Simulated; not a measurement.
# NaRhZr2F11, a composed functional +U: a self-consistent calculation at fixed positions

Program: an electronic-structure code (development build), plane waves with its own PAW datasets. The cell is a known structure type with other elements put in, at an estimated volume. It was generated, and needn't be a real material.

## Input

Lengths are in Å, energies in eV and positions fractional. Keys for the starting density, mixing and convergence are left out.

```yaml
crystal:
  lattice:
    - [4.589956, 3.402977, 0.0]
    - [4.589956, -3.402977, 0.0]
    - [3.471941, 0.0, -7.037306]
  atoms:
    - { symbol: Na, position: [0.0, 0.0, 0.0] }
    - { symbol: Rh, position: [0.0, 0.0, 0.5] }
    - { symbol: Zr, position: [0.5049, 0.5049, 0.76426] }
    - { symbol: Zr, position: [0.4951, 0.4951, 0.23574] }
    - { symbol: F, position: [0.5, 0.5, 0.5] }
    - { symbol: F, position: [0.3292, 0.6708, 0.0] }
    - { symbol: F, position: [0.6708, 0.3292, 0.0] }
    - { symbol: F, position: [0.2479, 0.2479, 0.3506] }
    - { symbol: F, position: [0.7521, 0.7521, 0.6494] }
    - { symbol: F, position: [0.2668, 0.2668, 0.8905] }
    - { symbol: F, position: [0.7332, 0.7332, 0.1095] }
    - { symbol: F, position: [0.222, 0.8088, 0.6876] }
    - { symbol: F, position: [0.1912, 0.778, 0.3124] }
    - { symbol: F, position: [0.778, 0.1912, 0.3124] }
    - { symbol: F, position: [0.8088, 0.222, 0.6876] }
kpoints:
  mp_grid: { grid: [4, 4, 3], shift: [0.0, 0.0, 0.5] }
magnetization:
  spin_polarized: false
scf:
  occupations: { method: fermi_dirac }
  lower_state_search: "off"
hamiltonian:
  pseudopotentials: { kind: paw }
  xc: { exchange: { b88: 0.14, rpw86: 0.86 }, correlation: lda }
  hubbard:
    projectors: all-electron-ortho-atomic
    sites: [{ species: Rh, l: d, u_eff: 2.84 }]
basis:
  ecutwfc: 420
```

## Result

- Free energy: -25606.5447 eV per cell, -1707.1030 eV per atom (its zero depends on the PAW datasets)
- Energy extrapolated to zero smearing: -25606.4834 eV per cell
- Valence electrons: 127
- k-points at the start of the run: 17
- Spin: not polarised

Electrons near each atom are the smooth valence density's integral over a sphere (radii in Å: Na 1.40, Rh 1.40, Zr 1.40, F 0.96). The spheres may overlap, only waves up to 11 Å⁻¹ are summed, and the values aren't ionic charges.

| Atom | Electrons |
|---|---|
| Na 1 | 8.39 |
| Rh 2 | 16.15 |
| Zr 3 | 10.25 |
| Zr 4 | 10.25 |
| F 5 | 6.79 |
| F 6 | 6.78 |
| F 7 | 6.78 |
| F 8 | 6.76 |
| F 9 | 6.76 |
| F 10 | 6.75 |
| F 11 | 6.75 |
| F 12 | 6.76 |
| F 13 | 6.76 |
| F 14 | 6.76 |
| F 15 | 6.76 |

Eigenvalues of the Hubbard occupation matrices (for one spin):

- Rh 2 4d: 0.21 0.58 0.99 0.99 0.99

Long-wave Fourier components of the smooth valence density, as its integral over the cell times exp(-iG·r), in electrons:

| h k l | d, Å | Re | Im |
|---|---|---|---|
| 0 0 1 | 7.037 | -6.31 | 0.00 |
| 0 1 0 | 5.245 | -2.47 | 0.00 |
| 1 0 0 | 5.245 | -2.47 | 0.00 |
| 0 1 1 | 4.923 | -13.3 | 0.00 |
| 1 0 1 | 4.923 | -13.3 | 0.00 |
| 1 1 1 | 4.533 | -6.22 | 0.00 |
| 1 1 0 | 4.116 | 53.8 | 0.00 |
| 0 1 -1 | 3.732 | -7.69 | 0.00 |
| 1 0 -1 | 3.732 | -7.69 | 0.00 |
| 1 1 2 | 3.565 | 3.04 | 0.00 |
| 0 0 2 | 3.519 | 5.40 | 0.00 |
| 1 -1 0 | 3.403 | 34.3 | 0.00 |
| 0 1 2 | 3.399 | 37.2 | 0.00 |
| 1 0 2 | 3.399 | 37.2 | 0.00 |

This state isn't known to be the ground state.
